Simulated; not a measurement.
# Tb2Ge2Se8K2, a composed functional: a self-consistent calculation at fixed positions

Program: an electronic-structure code (development build), plane waves with its own PAW datasets. The cell is a known structure type with other elements put in, then strained and with its atoms displaced. It was generated, and needn't be a real material.

## Input

Lengths are in Å, energies in eV and positions fractional. Keys for the starting density, mixing and convergence are left out.

```yaml
crystal:
  lattice:
    - [6.70688, -0.000404, -0.008853]
    - [-0.000415, 6.847645, 0.00061]
    - [-2.77182, 0.000919, 8.565476]
  atoms:
    - { symbol: Tb, position: [0.22166, 0.12773, 0.550329] }
    - { symbol: Tb, position: [0.778682, 0.639938, 0.456787] }
    - { symbol: Ge, position: [0.21782, 0.597291, 0.316859] }
    - { symbol: Ge, position: [0.780166, 0.111789, 0.672618] }
    - { symbol: Se, position: [0.004172, 0.875584, 0.298553] }
    - { symbol: Se, position: [0.993055, 0.372256, 0.717449] }
    - { symbol: Se, position: [0.021361, 0.852976, 0.721404] }
    - { symbol: Se, position: [0.980498, 0.367665, 0.280092] }
    - { symbol: Se, position: [0.584732, 0.104501, 0.839587] }
    - { symbol: Se, position: [0.398102, 0.607691, 0.152113] }
    - { symbol: Se, position: [0.581133, 0.039717, 0.425384] }
    - { symbol: Se, position: [0.44228, 0.553031, 0.570173] }
    - { symbol: K, position: [0.281554, 0.10399, 0.068077] }
    - { symbol: K, position: [0.723568, 0.625524, 0.927495] }
kpoints:
  mp_grid: { grid: [3, 3, 2], shift: [0.0, 0.5, 0.0] }
magnetization:
  spin_polarized: false
scf:
  occupations: { method: fermi_dirac }
  lower_state_search: standard
hamiltonian:
  pseudopotentials: { kind: paw }
  xc: { exchange: r2scan, correlation: pbe }
basis:
  ecutwfc: 500
```

## Result

- Free energy: -75429.4931 eV per cell, -5387.8209 eV per atom (its zero depends on the PAW datasets)
- Energy extrapolated to zero smearing: -75429.4753 eV per cell
- Valence electrons: 212
- k-points at the start of the run: 10
- Spin: not polarised

Electrons near each atom are the smooth valence density's integral over a sphere (radii in Å: Tb 1.40, Ge 1.40, Se 1.40, K 1.40). The spheres may overlap, only waves up to 11 Å⁻¹ are summed, and the values aren't ionic charges.

| Atom | Electrons |
|---|---|
| Tb 1 | 16.61 |
| Tb 2 | 16.65 |
| Ge 3 | 13.53 |
| Ge 4 | 13.43 |
| Se 5 | 15.18 |
| Se 6 | 15.22 |
| Se 7 | 15.19 |
| Se 8 | 15.26 |
| Se 9 | 15.15 |
| Se 10 | 15.23 |
| Se 11 | 15.20 |
| Se 12 | 15.18 |
| K 13 | 7.81 |
| K 14 | 7.81 |

Long-wave Fourier components of the smooth valence density, as its integral over the cell times exp(-iG·r), in electrons:

| h k l | d, Å | Re | Im |
|---|---|---|---|
| 0 0 1 | 8.562 | -53.9 | 1.05 |
| 0 1 0 | 6.848 | 0.65 | 2.83 |
| 1 0 0 | 6.378 | 15.4 | 0.79 |
| 1 0 -1 | 6.097 | 11.7 | -2.90 |
| 0 1 1 | 5.348 | 23.3 | 22.7 |
| 0 1 -1 | 5.347 | -26.5 | -24.9 |
| 1 -1 0 | 4.667 | -0.56 | 8.64 |
| 1 1 0 | 4.667 | -2.16 | 8.25 |
| 1 -1 -1 | 4.554 | -18.9 | -0.30 |
| 1 1 -1 | 4.553 | 9.56 | 0.51 |
| 1 0 1 | 4.493 | -33.5 | -4.20 |
| 0 0 2 | 4.281 | -23.2 | 0.70 |
| 1 0 -2 | 4.207 | -22.1 | -0.28 |
| 1 1 1 | 3.756 | 3.48 | -2.11 |

This state isn't known to be the ground state.
